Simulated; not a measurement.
# C2FH5, PBE: a self-consistent calculation at fixed positions

Program: an electronic-structure code (development build), plane waves with its own PAW datasets. The system is an isolated atom, molecule or cluster in a periodic box.

## Input

Lengths are in Å, energies in eV and positions fractional. Keys for the starting density, mixing and convergence are left out.

```yaml
crystal:
  lattice:
    - [13.3815, 0.0, 0.0]
    - [0.0, 14.010229, 0.0]
    - [0.0, 0.0, 14.164438]
  atoms:
    - { symbol: C, position: [0.492461363, 0.502969361, 0.549798042] }
    - { symbol: C, position: [0.500127061, 0.46382125, 0.457525] }
    - { symbol: F, position: [0.450430662, 0.59287769, 0.550660756] }
    - { symbol: H, position: [0.573749071, 0.507171289, 0.573191086] }
    - { symbol: H, position: [0.46519916, 0.455050485, 0.597310039] }
    - { symbol: H, position: [0.426250929, 0.442729339, 0.427228058] }
    - { symbol: H, position: [0.5291555, 0.516934963, 0.402689961] }
    - { symbol: H, position: [0.548306284, 0.40712231, 0.444248776] }
kpoints:
  mp_grid: { grid: [1, 1, 1], shift: [0.0, 0.0, 0.0] }
magnetization:
  spin_polarized: false
scf:
  occupations: { method: fermi_dirac }
  lower_state_search: "off"
hamiltonian:
  pseudopotentials: { kind: paw }
  xc: pbe
basis:
  ecutwfc: 420
```

## Result

- Free energy: -1389.7040 eV per cell, -173.7130 eV per atom (its zero depends on the PAW datasets)
- Energy extrapolated to zero smearing: -1389.7040 eV per cell
- Valence electrons: 20
- k-points at the start of the run: 1
- Spin: not polarised

Electrons near each atom are the smooth valence density's integral over a sphere (radii in Å: C 1.06, F 0.96, H 0.66). The spheres may overlap, only waves up to 11 Å⁻¹ are summed, and the values aren't ionic charges.

| Atom | Electrons |
|---|---|
| C 1 | 5.04 |
| C 2 | 4.78 |
| F 3 | 6.81 |
| H 4 | 0.84 |
| H 5 | 0.98 |
| H 6 | 0.85 |
| H 7 | 0.81 |
| H 8 | 0.93 |

Long-wave Fourier components of the smooth valence density, as its integral over the cell times exp(-iG·r), in electrons:

| h k l | d, Å | Re | Im |
|---|---|---|---|
| 0 0 1 | 14.164 | -18.3 | 2.02 |
| 0 1 0 | 14.010 | -18.1 | 2.13 |
| 1 0 0 | 13.382 | -18.9 | -2.11 |
| 0 1 1 | 9.961 | 14.9 | -3.74 |
| 0 1 -1 | 9.961 | 18.1 | -0.32 |
| 1 0 1 | 9.727 | 18.0 | 0.08 |
| 1 0 -1 | 9.727 | 16.7 | 3.86 |
| 1 1 0 | 9.677 | 18.2 | -0.25 |
| 1 -1 0 | 9.677 | 16.0 | 3.71 |
| 1 1 1 | 7.990 | -15.8 | 2.22 |
| 1 1 -1 | 7.990 | -17.7 | -1.69 |
| 1 -1 1 | 7.990 | -16.7 | -2.25 |
| 1 -1 -1 | 7.990 | -12.6 | -4.76 |
| 0 0 2 | 7.082 | 13.9 | -3.66 |

This state isn't known to be the ground state.
